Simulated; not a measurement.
# GeNO, PBEsol: a self-consistent calculation at fixed positions

Program: an electronic-structure code (development build), plane waves with its own PAW datasets. The system is an isolated atom, molecule or cluster in a periodic box.

## Input

Lengths are in Å, energies in eV and positions fractional. Keys for the starting density, mixing and convergence are left out.

```yaml
crystal:
  lattice:
    - [9.051156, 0.0, 0.0]
    - [0.0, 9.384378, 0.0]
    - [0.0, 0.0, 11.427675]
  atoms:
    - { symbol: Ge, position: [0.497504481, 0.558859459, 0.502751946], spin: 0.3333 }
    - { symbol: "N", position: [0.553458656, 0.482516979, 0.37371601], spin: 0.3333 }
    - { symbol: O, position: [0.446541344, 0.441140541, 0.62628399], spin: 0.3333 }
kpoints:
  mp_grid: { grid: [1, 1, 1], shift: [0.0, 0.0, 0.0] }
magnetization:
  spin_polarized: true
scf:
  occupations: { method: gaussian, width: 0.1208 }
hamiltonian:
  pseudopotentials: { kind: paw }
  xc: pbesol
basis:
  ecutwfc: 420
```

## Result

- Free energy: -5185.0410 eV per cell, -1728.3470 eV per atom (its zero depends on the PAW datasets)
- Energy extrapolated to zero smearing: -5185.0385 eV per cell
- Valence electrons: 25
- k-points at the start of the run: 1
- Spin: collinear
- Total spin moment of the cell: about 1.0 μB

Electrons near each atom are the smooth valence density's integral over a sphere (radii in Å: Ge 1.40, N 1.02, O 0.95). The spheres may overlap, only waves up to 11 Å⁻¹ are summed, and the values aren't ionic charges. The spin moments are the program's own, from other spheres that don't overlap.

| Atom | Electrons | Spin moment, μB |
|---|---|---|
| Ge 1 | 13.45 | -0.02 |
| N 2 | 4.51 | 0.49 |
| O 3 | 5.35 | 0.34 |

Long-wave Fourier components of the smooth valence density, as its integral over the cell times exp(-iG·r), in electrons:

| h k l | d, Å | Re | Im |
|---|---|---|---|
| 0 0 1 | 11.428 | -20.9 | 0.97 |
| 0 1 0 | 9.384 | -22.7 | 1.88 |
| 1 0 0 | 9.051 | -23.2 | -0.55 |
| 0 1 1 | 7.252 | 20.0 | -3.30 |
| 0 1 -1 | 7.252 | 17.8 | -1.92 |
| 1 0 1 | 7.095 | 22.0 | -0.50 |
| 1 0 -1 | 7.095 | 17.0 | 1.36 |
| 1 1 0 | 6.515 | 20.6 | -1.55 |
| 1 -1 0 | 6.515 | 21.5 | 2.38 |
| 0 0 2 | 5.714 | 11.8 | -1.45 |
| 1 1 1 | 5.660 | -20.7 | 2.39 |
| 1 1 -1 | 5.660 | -14.1 | 2.19 |
| 1 -1 1 | 5.660 | -19.3 | -1.70 |
| 1 -1 -1 | 5.660 | -16.6 | -4.21 |

This state isn't known to be the ground state.
